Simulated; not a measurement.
# TeLa, a composed functional: a self-consistent calculation at fixed positions

Program: an electronic-structure code (development build), plane waves with its own PAW datasets. The cell is a known structure type with other elements put in, at an estimated volume. It was generated, and needn't be a real material.

## Input

Lengths are in Å, energies in eV and positions fractional. Keys for the starting density, mixing and convergence are left out.

```yaml
crystal:
  lattice:
    - [0.0, 3.119529, 3.119529]
    - [3.119529, 0.0, 3.119529]
    - [3.119529, 3.119529, 0.0]
  atoms:
    - { symbol: Te, position: [0.5, 0.5, 0.5] }
    - { symbol: La, position: [0.0, 0.0, 0.0] }
kpoints:
  mp_grid: { grid: [5, 5, 5], shift: [0.0, 0.0, 0.0] }
magnetization:
  spin_polarized: false
scf:
  occupations: { method: fermi_dirac }
  lower_state_search: "off"
hamiltonian:
  pseudopotentials: { kind: paw }
  xc: { exchange: r2scan, correlation: pbe }
basis:
  ecutwfc: 500
```

## Result

- Free energy: -13262.0915 eV per cell, -6631.0457 eV per atom (its zero depends on the PAW datasets)
- Energy extrapolated to zero smearing: -13262.0716 eV per cell
- Valence electrons: 27
- k-points at the start of the run: 10
- Spin: not polarised

Electrons near each atom are the smooth valence density's integral over a sphere (radii in Å: Te 1.40, La 1.40). The spheres may overlap, only waves up to 11 Å⁻¹ are summed, and the values aren't ionic charges.

| Atom | Electrons |
|---|---|
| Te 1 | 14.38 |
| La 2 | 8.26 |

Long-wave Fourier components of the smooth valence density, as its integral over the cell times exp(-iG·r), in electrons:

| h k l | d, Å | Re | Im |
|---|---|---|---|
| 0 0 1 | 3.602 | -5.68 | 0.00 |
| 0 1 0 | 3.602 | -5.68 | 0.00 |
| 1 0 0 | 3.602 | -5.68 | 0.00 |
| 1 1 1 | 3.602 | -5.68 | 0.00 |
| 0 1 1 | 3.119 | 14.0 | 0.00 |
| 1 0 1 | 3.119 | 14.0 | 0.00 |
| 1 1 0 | 3.119 | 14.0 | 0.00 |
| 0 1 -1 | 2.206 | 8.73 | 0.00 |
| 1 0 -1 | 2.206 | 8.73 | 0.00 |
| 1 1 2 | 2.206 | 8.73 | 0.00 |
| 1 2 1 | 2.206 | 8.73 | 0.00 |
| 1 -1 0 | 2.206 | 8.73 | 0.00 |
| 2 1 1 | 2.206 | 8.73 | 0.00 |
| 0 1 2 | 1.881 | -4.33 | 0.00 |

This state isn't known to be the ground state.
